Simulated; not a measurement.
# Bi2O4Br2Sr2, r2SCAN: a self-consistent calculation at fixed positions

Program: an electronic-structure code (development build), plane waves with its own PAW datasets. The cell is a slab in vacuum. It was generated, and needn't be a real material.

## Input

Lengths are in Å, energies in eV and positions fractional. Keys for the starting density, mixing and convergence are left out.

```yaml
crystal:
  lattice:
    - [5.507468, 0.0, 0.0]
    - [-0.295935, 5.94431, 0.0]
    - [0.0, 0.0, 21.43557429]
  atoms:
    - { symbol: Bi, position: [0.775655, 0.303351, 0.50048333] }
    - { symbol: Bi, position: [0.292513, 0.306097, 0.58646919] }
    - { symbol: O, position: [0.02342, 0.553245, 0.54498056] }
    - { symbol: O, position: [0.527804, 0.062391, 0.54441578] }
    - { symbol: O, position: [0.03363, 0.068647, 0.54060279] }
    - { symbol: O, position: [0.537824, 0.561834, 0.54499179] }
    - { symbol: Br, position: [0.770995, 0.823764, 0.40190148] }
    - { symbol: Br, position: [0.249135, 0.316719, 0.39653708] }
    - { symbol: Sr, position: [0.789507, 0.79958, 0.60346292] }
    - { symbol: Sr, position: [0.274935, 0.82273, 0.48194506] }
kpoints:
  mp_grid: { grid: [3, 3, 1], shift: [0.0, 0.0, 0.0] }
magnetization:
  spin_polarized: false
scf:
  occupations: { method: fermi_dirac }
  lower_state_search: "off"
hamiltonian:
  pseudopotentials: { kind: paw }
  xc: r2scan
efield:
  axis: 3
  dipole_correction: true
basis:
  ecutwfc: 500
```

## Result

- Free energy: -39798.8976 eV per cell, -3979.8898 eV per atom (its zero depends on the PAW datasets)
- Energy extrapolated to zero smearing: -39798.8442 eV per cell
- Valence electrons: 88
- k-points at the start of the run: 5
- Spin: not polarised

Electrons near each atom are the smooth valence density's integral over a sphere (radii in Å: Bi 1.40, O 0.95, Br 1.40, Sr 1.40). The spheres may overlap, only waves up to 11 Å⁻¹ are summed, and the values aren't ionic charges.

| Atom | Electrons |
|---|---|
| Bi 1 | 12.77 |
| Bi 2 | 12.83 |
| O 3 | 5.70 |
| O 4 | 5.74 |
| O 5 | 5.72 |
| O 6 | 5.71 |
| Br 7 | 6.03 |
| Br 8 | 6.00 |
| Sr 9 | 8.15 |
| Sr 10 | 8.09 |

Long-wave Fourier components of the smooth valence density, as the integral over the cell of the density times exp(-iG·r), in electrons:

| h k l | d, Å | Re | Im |
|---|---|---|---|
| 0 0 1 | 21.436 | -79.0 | 10.6 |
| 0 0 2 | 10.718 | 56.2 | -18.9 |
| 0 0 3 | 7.145 | -28.9 | 23.7 |
| 0 1 0 | 5.944 | -2.47 | -9.35 |
| 0 1 1 | 5.728 | 4.49 | 7.50 |
| 0 1 -1 | 5.728 | 0.05 | 10.4 |
| 1 0 0 | 5.501 | 0.24 | 0.24 |
| 0 0 4 | 5.359 | 6.72 | -24.4 |
| 1 0 1 | 5.328 | 0.30 | -1.56 |
| 1 0 -1 | 5.328 | -0.76 | 0.31 |
| 0 1 2 | 5.198 | -6.17 | -5.09 |
| 0 1 -2 | 5.198 | 2.77 | -10.5 |
| 1 0 2 | 4.894 | -0.94 | 3.28 |
| 1 0 -2 | 4.894 | 1.48 | 0.13 |

This state isn't known to be the ground state.
